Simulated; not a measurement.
# Al4Cd2S8, r2SCAN: a self-consistent calculation at fixed positions

Program: an electronic-structure code (development build), plane waves with its own PAW datasets. The cell is a known structure type with other elements put in, at an estimated volume. It was generated, and needn't be a real material.

## Input

Lengths are in Å, energies in eV and positions fractional. Keys for the starting density, mixing and convergence are left out.

```yaml
crystal:
  lattice:
    - [0.0, 5.193952, 5.193952]
    - [5.193952, 0.0, 5.193952]
    - [5.193952, 5.193952, 0.0]
  atoms:
    - { symbol: Al, position: [0.0, 0.0, 0.0] }
    - { symbol: Al, position: [0.5, 0.0, 0.0] }
    - { symbol: Al, position: [0.0, 0.0, 0.5] }
    - { symbol: Al, position: [0.0, 0.5, 0.0] }
    - { symbol: Cd, position: [0.375, 0.375, 0.375] }
    - { symbol: Cd, position: [0.625, 0.625, 0.625] }
    - { symbol: S, position: [0.235, 0.235, 0.235] }
    - { symbol: S, position: [0.205, 0.765, 0.765] }
    - { symbol: S, position: [0.235, 0.235, 0.795] }
    - { symbol: S, position: [0.765, 0.205, 0.765] }
    - { symbol: S, position: [0.795, 0.235, 0.235] }
    - { symbol: S, position: [0.765, 0.765, 0.765] }
    - { symbol: S, position: [0.235, 0.795, 0.235] }
    - { symbol: S, position: [0.765, 0.765, 0.205] }
kpoints:
  mp_grid: { grid: [3, 3, 3], shift: [0.0, 0.0, 0.0] }
magnetization:
  spin_polarized: false
scf:
  occupations: { method: gaussian, width: 0.0671 }
  lower_state_search: "off"
hamiltonian:
  pseudopotentials: { kind: paw }
  xc: r2scan
basis:
  ecutwfc: 500
```

## Result

- Free energy: -25960.3994 eV per cell, -1854.3142 eV per atom (its zero depends on the PAW datasets)
- Energy extrapolated to zero smearing: -25960.3994 eV per cell
- Valence electrons: 100
- k-points at the start of the run: 4
- Spin: not polarised

Electrons near each atom are the smooth valence density's integral over a sphere (radii in Å: Al 1.40, Cd 1.40, S 1.32). The spheres may overlap, only waves up to 11 Å⁻¹ are summed, and the values aren't ionic charges.

| Atom | Electrons |
|---|---|
| Al 1 | 2.15 |
| Al 2 | 2.15 |
| Al 3 | 2.15 |
| Al 4 | 2.15 |
| Cd 5 | 18.76 |
| Cd 6 | 18.76 |
| S 7 | 5.48 |
| S 8 | 5.48 |
| S 9 | 5.48 |
| S 10 | 5.48 |
| S 11 | 5.48 |
| S 12 | 5.48 |
| S 13 | 5.48 |
| S 14 | 5.48 |

Long-wave Fourier components of the smooth valence density, as its integral over the cell times exp(-iG·r), in electrons:

| h k l | d, Å | Re | Im |
|---|---|---|---|
| 0 0 1 | 5.997 | -15.8 | 0.00 |
| 0 1 0 | 5.997 | -15.8 | 0.00 |
| 1 0 0 | 5.997 | -15.8 | 0.00 |
| 1 1 1 | 5.997 | 15.8 | 0.00 |
| 1 2 1 | 3.673 | -31.1 | 0.00 |
| 2 1 1 | 3.673 | -31.1 | 0.00 |
| 0 1 -1 | 3.673 | 31.1 | 0.00 |
| 1 0 -1 | 3.673 | 31.1 | 0.00 |
| 1 1 2 | 3.673 | -31.1 | 0.00 |
| 1 -1 0 | 3.673 | 31.1 | 0.00 |
| 0 1 2 | 3.132 | 19.4 | 0.00 |
| 0 2 1 | 3.132 | 19.4 | 0.00 |
| 1 0 2 | 3.132 | 19.4 | 0.00 |
| 1 1 -1 | 3.132 | -19.4 | 0.00 |

This state isn't known to be the ground state.
